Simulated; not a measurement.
# Sr2Ta2Ce8, PBE: a self-consistent calculation at fixed positions

Program: an electronic-structure code (development build), plane waves with its own PAW datasets. The cell is disordered. It was generated, and needn't be a real material.

## Input

Lengths are in Å, energies in eV and positions fractional. Keys for the starting density, mixing and convergence are left out.

```yaml
crystal:
  lattice:
    - [8.220774, 1.744154, -1.384742]
    - [1.310774, 6.844055, -0.783691]
    - [-1.316925, -0.124885, 6.690693]
  atoms:
    - { symbol: Sr, position: [0.066731, 0.492679, 0.99357] }
    - { symbol: Sr, position: [0.96187, 0.800972, 0.413318] }
    - { symbol: Ta, position: [0.348575, 0.658154, 0.056498] }
    - { symbol: Ta, position: [0.558646, 0.823104, 0.404837] }
    - { symbol: Ce, position: [0.384467, 0.593436, 0.602955] }
    - { symbol: Ce, position: [0.808731, 0.317528, 0.62697] }
    - { symbol: Ce, position: [0.745173, 0.504961, 0.124177] }
    - { symbol: Ce, position: [0.967137, 0.00894, 0.040885] }
    - { symbol: Ce, position: [0.551772, 0.130739, 0.767867] }
    - { symbol: Ce, position: [0.515339, 0.214401, 0.227945] }
    - { symbol: Ce, position: [0.227504, 0.040101, 0.814788] }
    - { symbol: Ce, position: [0.1512, 0.274407, 0.407907] }
kpoints:
  mp_grid: { grid: [3, 3, 3], shift: [0.0, 0.5, 0.0] }
magnetization:
  spin_polarized: false
scf:
  occupations: { method: fermi_dirac }
  lower_state_search: "off"
hamiltonian:
  pseudopotentials: { kind: paw }
  xc: pbe
basis:
  ecutwfc: 420
```

## Result

- Free energy: -79549.7668 eV per cell, -6629.1472 eV per atom (its zero depends on the PAW datasets)
- Energy extrapolated to zero smearing: -79549.0601 eV per cell
- Valence electrons: 142
- k-points at the start of the run: 14
- Spin: not polarised

Electrons near each atom are the smooth valence density's integral over a sphere (radii in Å: Sr 1.40, Ta 1.40, Ce 1.40). The spheres may overlap, only waves up to 11 Å⁻¹ are summed, and the values aren't ionic charges.

| Atom | Electrons |
|---|---|
| Sr 1 | 8.36 |
| Sr 2 | 8.23 |
| Ta 3 | 11.19 |
| Ta 4 | 11.08 |
| Ce 5 | 9.51 |
| Ce 6 | 9.53 |
| Ce 7 | 9.57 |
| Ce 8 | 9.56 |
| Ce 9 | 9.56 |
| Ce 10 | 9.53 |
| Ce 11 | 9.63 |
| Ce 12 | 9.55 |

Long-wave Fourier components of the smooth valence density, as its integral over the cell times exp(-iG·r), in electrons:

| h k l | d, Å | Re | Im |
|---|---|---|---|
| 1 0 0 | 7.416 | -8.00 | -5.85 |
| 0 1 0 | 6.429 | -2.17 | -5.28 |
| 0 0 1 | 6.387 | 2.35 | -6.93 |
| 1 1 0 | 6.098 | 6.69 | -6.01 |
| 1 0 -1 | 5.830 | 1.60 | -4.92 |
| 1 1 -1 | 5.216 | 7.15 | -6.24 |
| 0 1 -1 | 4.597 | -12.2 | -6.66 |
| 0 1 1 | 4.468 | 6.13 | 6.09 |
| 1 0 1 | 4.227 | 12.3 | -5.91 |
| 1 -1 0 | 4.157 | -5.05 | 4.23 |
| 2 1 -1 | 3.999 | -8.71 | -0.17 |
| 2 1 0 | 3.894 | 0.43 | -3.65 |
| 1 1 1 | 3.891 | 12.1 | 8.01 |
| 1 -1 -1 | 3.767 | -6.63 | 2.15 |

This state isn't known to be the ground state.
